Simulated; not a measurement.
# Ba2F2Zn2Sb2, BLYP: a self-consistent calculation at fixed positions

Program: an electronic-structure code (development build), plane waves with its own PAW datasets. The cell is strained, with displaced atoms. It was generated, and needn't be a real material.

## Input

Lengths are in Å, energies in eV and positions fractional. Keys for the starting density, mixing and convergence are left out.

```yaml
crystal:
  lattice:
    - [4.242256, -0.113121, -0.075606]
    - [-0.113121, 4.654747, 0.021804]
    - [-0.166581, 0.04804, 9.592431]
  atoms:
    - { symbol: Ba, position: [0.758362, 0.77011, 0.353013] }
    - { symbol: Ba, position: [0.225702, 0.241215, 0.662508] }
    - { symbol: F, position: [0.235985, 0.764293, 0.5035] }
    - { symbol: F, position: [0.753563, 0.259157, 0.499891] }
    - { symbol: Zn, position: [0.273682, 0.758187, 0.010589] }
    - { symbol: Zn, position: [0.755285, 0.205722, 0.007278] }
    - { symbol: Sb, position: [0.263985, 0.209903, 0.157165] }
    - { symbol: Sb, position: [0.709916, 0.719846, 0.835971] }
kpoints:
  mp_grid: { grid: [4, 4, 2], shift: [0.0, 0.5, 0.5] }
magnetization:
  spin_polarized: false
scf:
  occupations: { method: methfessel_paxton, width: 0.0596 }
  lower_state_search: "off"
hamiltonian:
  pseudopotentials: { kind: paw }
  xc: blyp
basis:
  ecutwfc: 420
```

## Result

- Free energy: -33226.0544 eV per cell, -4153.2568 eV per atom (its zero depends on the PAW datasets)
- Energy extrapolated to zero smearing: -33226.0544 eV per cell
- Valence electrons: 88
- k-points at the start of the run: 16
- Spin: not polarised

Electrons near each atom are the smooth valence density's integral over a sphere (radii in Å: Ba 1.40, F 0.96, Zn 1.40, Sb 1.40). The spheres may overlap, only waves up to 11 Å⁻¹ are summed, and the values aren't ionic charges.

| Atom | Electrons |
|---|---|
| Ba 1 | 7.37 |
| Ba 2 | 7.37 |
| F 3 | 6.72 |
| F 4 | 6.71 |
| Zn 5 | 11.33 |
| Zn 6 | 11.34 |
| Sb 7 | 13.39 |
| Sb 8 | 13.30 |

Long-wave Fourier components of the smooth valence density, as its integral over the cell times exp(-iG·r), in electrons:

| h k l | d, Å | Re | Im |
|---|---|---|---|
| 0 0 1 | 9.588 | 14.4 | -0.31 |
| 0 0 2 | 4.794 | 18.3 | -2.55 |
| 0 1 0 | 4.650 | 5.34 | 0.48 |
| 1 0 0 | 4.236 | -3.15 | -0.12 |
| 0 1 1 | 4.198 | -6.71 | -5.01 |
| 0 1 -1 | 4.170 | 12.4 | 4.25 |
| 1 0 -1 | 3.926 | 5.55 | 0.10 |
| 1 0 1 | 3.826 | -14.0 | -1.84 |
| 0 1 2 | 3.352 | -21.4 | -3.64 |
| 0 1 -2 | 3.324 | 26.6 | 4.07 |
| 1 0 -2 | 3.231 | 25.4 | 1.78 |
| 1 -1 0 | 3.214 | -2.37 | 0.41 |
| 0 0 3 | 3.196 | -5.43 | -4.87 |
| 1 0 2 | 3.121 | -23.0 | -1.24 |

This state isn't known to be the ground state.
